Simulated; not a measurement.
# CdH2, BLYP: a self-consistent calculation at fixed positions

Program: an electronic-structure code (development build), plane waves with its own PAW datasets. The system is an isolated atom, molecule or cluster in a periodic box.

## Input

Lengths are in Å, energies in eV and positions fractional. Keys for the starting density, mixing and convergence are left out.

```yaml
crystal:
  lattice:
    - [11.018567, 0.0, 0.0]
    - [0.0, 9.84065, 0.0]
    - [0.0, 0.0, 10.117038]
  atoms:
    - { symbol: Cd, position: [0.511589898, 0.561405182, 0.426612822] }
    - { symbol: H, position: [0.391707755, 0.438594818, 0.456292497] }
    - { symbol: H, position: [0.608292245, 0.55837188, 0.573387178] }
kpoints:
  mp_grid: { grid: [1, 1, 1], shift: [0.0, 0.0, 0.0] }
magnetization:
  spin_polarized: false
scf:
  occupations: { method: gaussian, width: 0.126 }
  lower_state_search: "off"
hamiltonian:
  pseudopotentials: { kind: paw }
  xc: blyp
basis:
  ecutwfc: 420
```

## Result

- Free energy: -8299.5531 eV per cell, -2766.5177 eV per atom (its zero depends on the PAW datasets)
- Energy extrapolated to zero smearing: -8299.5531 eV per cell
- Valence electrons: 22
- k-points at the start of the run: 1
- Spin: not polarised

Electrons near each atom are the smooth valence density's integral over a sphere (radii in Å: Cd 1.40, H 0.66). The spheres may overlap, only waves up to 11 Å⁻¹ are summed, and the values aren't ionic charges.

| Atom | Electrons |
|---|---|
| Cd 1 | 18.66 |
| H 2 | 0.60 |
| H 3 | 0.59 |

Long-wave Fourier components of the smooth valence density, as its integral over the cell times exp(-iG·r), in electrons:

| h k l | d, Å | Re | Im |
|---|---|---|---|
| 1 0 0 | 11.019 | -20.7 | 1.37 |
| 0 0 1 | 10.117 | -19.0 | -8.14 |
| 0 1 0 | 9.841 | -19.6 | 7.03 |
| 1 0 1 | 7.452 | 17.9 | 6.74 |
| 1 0 -1 | 7.452 | 17.9 | -9.08 |
| 1 1 0 | 7.340 | 17.4 | -7.98 |
| 1 -1 0 | 7.340 | 19.5 | 5.58 |
| 0 1 1 | 7.054 | 19.6 | 1.22 |
| 0 1 -1 | 7.054 | 14.3 | -13.4 |
| 1 1 1 | 5.941 | -17.7 | -0.01 |
| 1 1 -1 | 5.941 | -12.3 | 13.8 |
| 1 -1 1 | 5.941 | -14.3 | -12.1 |
| 1 -1 -1 | 5.941 | -19.5 | 2.42 |
| 2 0 0 | 5.509 | 17.4 | -2.48 |

This state isn't known to be the ground state.
